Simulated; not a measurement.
# Pb3NLi6, PBE: a self-consistent calculation at fixed positions

Program: an electronic-structure code (development build), plane waves with its own PAW datasets. The cell is a known structure type with other elements put in, at an estimated volume. It was generated, and needn't be a real material.

## Input

Lengths are in Å, energies in eV and positions fractional. Keys for the starting density, mixing and convergence are left out.

```yaml
crystal:
  lattice:
    - [0.0, 4.458581, 4.458581]
    - [4.458581, 0.0, 4.458581]
    - [4.458581, 4.458581, 0.0]
  atoms:
    - { symbol: Pb, position: [0.0, 0.0, 0.0] }
    - { symbol: Pb, position: [0.75, 0.75, 0.75] }
    - { symbol: Pb, position: [0.25, 0.25, 0.25] }
    - { symbol: "N", position: [0.5, 0.5, 0.5] }
    - { symbol: Li, position: [0.3176, 0.6824, 0.3176] }
    - { symbol: Li, position: [0.3176, 0.6824, 0.6824] }
    - { symbol: Li, position: [0.6824, 0.3176, 0.6824] }
    - { symbol: Li, position: [0.6824, 0.3176, 0.3176] }
    - { symbol: Li, position: [0.3176, 0.3176, 0.6824] }
    - { symbol: Li, position: [0.6824, 0.6824, 0.3176] }
kpoints:
  mp_grid: { grid: [4, 4, 4], shift: [0.0, 0.0, 0.0] }
magnetization:
  spin_polarized: false
scf:
  occupations: { method: cold, width: 0.0767 }
  lower_state_search: "off"
hamiltonian:
  pseudopotentials: { kind: paw }
  xc: pbe
basis:
  ecutwfc: 420
```

## Result

- Free energy: -37331.1958 eV per cell, -3733.1196 eV per atom (its zero depends on the PAW datasets)
- Energy extrapolated to zero smearing: -37331.1933 eV per cell
- Valence electrons: 65
- k-points at the start of the run: 8
- Spin: not polarised

Electrons near each atom are the smooth valence density's integral over a sphere (radii in Å: Pb 1.40, N 1.02, Li 1.40). The spheres may overlap, only waves up to 11 Å⁻¹ are summed, and the values aren't ionic charges.

| Atom | Electrons |
|---|---|
| Pb 1 | 12.02 |
| Pb 2 | 11.97 |
| Pb 3 | 11.97 |
| N 4 | 5.23 |
| Li 5 | 3.92 |
| Li 6 | 3.92 |
| Li 7 | 3.92 |
| Li 8 | 3.92 |
| Li 9 | 3.92 |
| Li 10 | 3.92 |

Long-wave Fourier components of the smooth valence density, as its integral over the cell times exp(-iG·r), in electrons:

| h k l | d, Å | Re | Im |
|---|---|---|---|
| 0 0 1 | 5.148 | 0.35 | 0.00 |
| 0 1 0 | 5.148 | 0.35 | 0.00 |
| 1 0 0 | 5.148 | 0.35 | 0.00 |
| 1 1 1 | 5.148 | 0.35 | 0.00 |
| 0 1 1 | 4.459 | 0.46 | 0.00 |
| 1 0 1 | 4.459 | 0.46 | 0.00 |
| 1 1 0 | 4.459 | 0.46 | 0.00 |
| 1 2 1 | 3.153 | 26.2 | 0.00 |
| 2 1 1 | 3.153 | 26.2 | 0.00 |
| 0 1 -1 | 3.153 | 26.2 | 0.00 |
| 1 0 -1 | 3.153 | 26.2 | 0.00 |
| 1 1 2 | 3.153 | 26.2 | 0.00 |
| 1 -1 0 | 3.153 | 26.2 | 0.00 |
| 0 1 2 | 2.689 | 3.61 | 0.00 |

This state isn't known to be the ground state.
